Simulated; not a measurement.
# Sr2In4C4, PBE: a self-consistent calculation at fixed positions

Program: an electronic-structure code (development build), plane waves with its own PAW datasets. The cell is a known structure type with other elements put in, at an estimated volume. It was generated, and needn't be a real material.

## Input

Lengths are in Å, energies in eV and positions fractional. Keys for the starting density, mixing and convergence are left out.

```yaml
crystal:
  lattice:
    - [1.936877, 3.354768, 0.0]
    - [-1.936877, 3.354768, 0.0]
    - [0.0, 0.0, 16.851704]
  atoms:
    - { symbol: Sr, position: [0.0, 0.0, 0.5] }
    - { symbol: Sr, position: [0.0, 0.0, 0.0] }
    - { symbol: In, position: [0.6667, 0.6666, 0.32753] }
    - { symbol: In, position: [0.3334, 0.3333, 0.82753] }
    - { symbol: In, position: [0.6667, 0.6666, 0.17247] }
    - { symbol: In, position: [0.3333, 0.3333, 0.67247] }
    - { symbol: C, position: [0.3333, 0.3334, 0.39116] }
    - { symbol: C, position: [0.6666, 0.6667, 0.89116] }
    - { symbol: C, position: [0.3333, 0.3334, 0.10884] }
    - { symbol: C, position: [0.6667, 0.6667, 0.60884] }
kpoints:
  mp_grid: { grid: [5, 5, 1], shift: [0.0, 0.0, 0.0] }
magnetization:
  spin_polarized: false
scf:
  occupations: { method: fermi_dirac }
  lower_state_search: "off"
hamiltonian:
  pseudopotentials: { kind: paw }
  xc: pbe
basis:
  ecutwfc: 420
```

## Result

- Free energy: -30474.4484 eV per cell, -3047.4448 eV per atom (its zero depends on the PAW datasets)
- Energy extrapolated to zero smearing: -30474.3015 eV per cell
- Valence electrons: 88
- k-points at the start of the run: 9
- Spin: not polarised

Electrons near each atom are the smooth valence density's integral over a sphere (radii in Å: Sr 1.40, In 1.40, C 1.06). The spheres may overlap, only waves up to 11 Å⁻¹ are summed, and the values aren't ionic charges.

| Atom | Electrons |
|---|---|
| Sr 1 | 8.06 |
| Sr 2 | 8.06 |
| In 3 | 11.46 |
| In 4 | 11.46 |
| In 5 | 11.46 |
| In 6 | 11.46 |
| C 7 | 3.35 |
| C 8 | 3.35 |
| C 9 | 3.35 |
| C 10 | 3.35 |

Long-wave Fourier components of the smooth valence density, as its integral over the cell times exp(-iG·r), in electrons:

| h k l | d, Å | Re | Im |
|---|---|---|---|
| 0 0 2 | 8.426 | -6.18 | 0.00 |
| 0 0 4 | 4.213 | -12.8 | 0.00 |
| 0 1 0 | 3.355 | -11.4 | 0.00 |
| 1 0 0 | 3.355 | -11.4 | 0.00 |
| 1 1 0 | 3.355 | -11.4 | 0.00 |
| 0 1 1 | 3.290 | 19.2 | 0.01 |
| 0 1 -1 | 3.290 | -19.2 | -0.01 |
| 1 0 1 | 3.290 | 19.2 | 0.00 |
| 1 0 -1 | 3.290 | -19.2 | 0.01 |
| 1 1 1 | 3.290 | -19.2 | 0.00 |
| 1 1 -1 | 3.290 | 19.2 | 0.01 |
| 0 1 2 | 3.117 | 17.5 | 0.00 |
| 0 1 -2 | 3.117 | 17.5 | 0.00 |
| 1 0 2 | 3.117 | 17.5 | -0.01 |

This state isn't known to be the ground state.
